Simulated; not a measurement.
# Pt2Si2Nd, PBE: a self-consistent calculation at fixed positions

Program: an electronic-structure code (development build), plane waves with its own PAW datasets. The cell is strained, with displaced atoms. It was generated, and needn't be a real material.

## Input

Lengths are in Å, energies in eV and positions fractional. Keys for the starting density, mixing and convergence are left out.

```yaml
crystal:
  lattice:
    - [0.079854, 4.211971, -0.044466]
    - [4.167315, 0.079854, 0.043309]
    - [2.07355, 2.197283, -4.853097]
  atoms:
    - { symbol: Pt, position: [0.74272, 0.227665, 0.508282] }
    - { symbol: Pt, position: [0.228416, 0.754404, 0.499495] }
    - { symbol: Si, position: [0.367077, 0.40615, 0.24194] }
    - { symbol: Si, position: [0.641996, 0.65443, 0.748848] }
    - { symbol: Nd, position: [0.032385, 0.998243, 0.983948] }
kpoints:
  mp_grid: { grid: [5, 5, 4], shift: [0.0, 0.0, 0.0] }
magnetization:
  spin_polarized: false
scf:
  occupations: { method: fermi_dirac }
  lower_state_search: "off"
hamiltonian:
  pseudopotentials: { kind: paw }
  xc: pbe
basis:
  ecutwfc: 420
```

## Result

- Free energy: -33651.5234 eV per cell, -6730.3047 eV per atom (its zero depends on the PAW datasets)
- Energy extrapolated to zero smearing: -33651.2275 eV per cell
- Valence electrons: 58
- k-points at the start of the run: 51
- Spin: not polarised

Electrons near each atom are the smooth valence density's integral over a sphere (radii in Å: Pt 1.40, Si 1.40, Nd 1.40). The spheres may overlap, only waves up to 11 Å⁻¹ are summed, and the values aren't ionic charges.

| Atom | Electrons |
|---|---|
| Pt 1 | 17.33 |
| Pt 2 | 17.34 |
| Si 3 | 3.87 |
| Si 4 | 4.13 |
| Nd 5 | 11.58 |

Long-wave Fourier components of the smooth valence density, as its integral over the cell times exp(-iG·r), in electrons:

| h k l | d, Å | Re | Im |
|---|---|---|---|
| 0 0 1 | 4.851 | -19.1 | 1.76 |
| 1 0 1 | 3.892 | 3.70 | -1.03 |
| 0 1 0 | 3.857 | 8.15 | 0.75 |
| 1 0 0 | 3.831 | 7.10 | -1.57 |
| 0 1 1 | 3.797 | 4.31 | 1.34 |
| 1 1 1 | 3.019 | -13.0 | -3.77 |
| 1 -1 0 | 2.905 | -13.0 | -1.71 |
| 1 0 2 | 2.592 | 7.93 | 0.09 |
| 0 1 -1 | 2.581 | 3.97 | -0.83 |
| 1 1 2 | 2.563 | 23.6 | 1.88 |
| 1 1 0 | 2.563 | 23.1 | 1.78 |
| 1 0 -1 | 2.538 | 5.39 | -1.63 |
| 0 1 2 | 2.528 | 6.18 | 0.97 |
| 1 -1 1 | 2.526 | 22.9 | -0.39 |

This state isn't known to be the ground state.
